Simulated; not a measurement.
# Y4Na4O8, r2SCAN: a self-consistent calculation at fixed positions

Program: an electronic-structure code (development build), plane waves with its own PAW datasets. The cell matches entry 2106965 of the Crystallography Open Database, at 1.040 times its volume per atom.

## Input

Lengths are in Å, energies in eV and positions fractional. Keys for the starting density, mixing and convergence are left out.

```yaml
crystal:
  lattice:
    - [-0.070669, 6.677794, 3.353307]
    - [4.990876, 0.0, 3.353307]
    - [5.132214, 0.0, -3.353307]
  atoms:
    - { symbol: "Y", position: [0.624, 0.688, 0.062] }
    - { symbol: "Y", position: [0.376, 0.312, 0.938] }
    - { symbol: Na, position: [0.124, 0.438, 0.312] }
    - { symbol: Na, position: [0.876, 0.562, 0.688] }
    - { symbol: "Y", position: [0.092, 0.954, 0.796] }
    - { symbol: "Y", position: [0.908, 0.046, 0.204] }
    - { symbol: O, position: [0.624, 0.938, 0.272] }
    - { symbol: O, position: [0.624, 0.438, 0.852] }
    - { symbol: O, position: [0.376, 0.062, 0.728] }
    - { symbol: O, position: [0.376, 0.562, 0.148] }
    - { symbol: Na, position: [0.624, 0.188, 0.562] }
    - { symbol: Na, position: [0.376, 0.812, 0.438] }
    - { symbol: O, position: [0.125, 0.1685, 0.0435] }
    - { symbol: O, position: [0.125, 0.7065, 0.5815] }
    - { symbol: O, position: [0.875, 0.8315, 0.9565] }
    - { symbol: O, position: [0.875, 0.2935, 0.4185] }
kpoints:
  mp_grid: { grid: [3, 4, 4], shift: [0.0, 0.5, 0.0] }
magnetization:
  spin_polarized: false
scf:
  occupations: { method: gaussian, width: 0.0187 }
  lower_state_search: "off"
hamiltonian:
  pseudopotentials: { kind: paw }
  xc: r2scan
basis:
  ecutwfc: 500
```

## Result

- Free energy: -25969.5591 eV per cell, -1623.0974 eV per atom (its zero depends on the PAW datasets)
- Energy extrapolated to zero smearing: -25969.5591 eV per cell
- Valence electrons: 128
- k-points at the start of the run: 24
- Spin: not polarised

Electrons near each atom are the smooth valence density's integral over a sphere (radii in Å: Y 1.40, Na 1.40, O 0.95). The spheres may overlap, only waves up to 11 Å⁻¹ are summed, and the values aren't ionic charges.

| Atom | Electrons |
|---|---|
| Y 1 | 8.97 |
| Y 2 | 8.97 |
| Na 3 | 8.40 |
| Na 4 | 8.40 |
| Y 5 | 8.99 |
| Y 6 | 8.99 |
| O 7 | 5.69 |
| O 8 | 5.69 |
| O 9 | 5.69 |
| O 10 | 5.69 |
| Na 11 | 8.39 |
| Na 12 | 8.39 |
| O 13 | 5.72 |
| O 14 | 5.72 |
| O 15 | 5.72 |
| O 16 | 5.72 |

Long-wave Fourier components of the smooth valence density, as its integral over the cell times exp(-iG·r), in electrons:

| h k l | d, Å | Re | Im |
|---|---|---|---|
| 1 0 0 | 6.678 | 2.07 | 0.00 |
| 0 0 1 | 5.200 | 5.32 | 0.00 |
| 1 0 -1 | 5.200 | -5.32 | 0.00 |
| 0 1 0 | 5.115 | 3.23 | 0.00 |
| 1 1 0 | 5.115 | 3.23 | 0.00 |
| 1 1 1 | 4.033 | -2.21 | 0.00 |
| 1 -1 -1 | 4.033 | 2.21 | 0.00 |
| 1 0 1 | 3.496 | -2.69 | 0.00 |
| 2 0 -1 | 3.496 | 2.69 | 0.00 |
| 1 -1 0 | 3.470 | 1.47 | 0.00 |
| 2 1 0 | 3.470 | 1.47 | 0.00 |
| 2 0 0 | 3.339 | 5.52 | 0.00 |
| 0 1 -1 | 2.997 | -1.16 | 0.00 |
| 2 1 -1 | 2.997 | 1.16 | 0.00 |

This state isn't known to be the ground state.
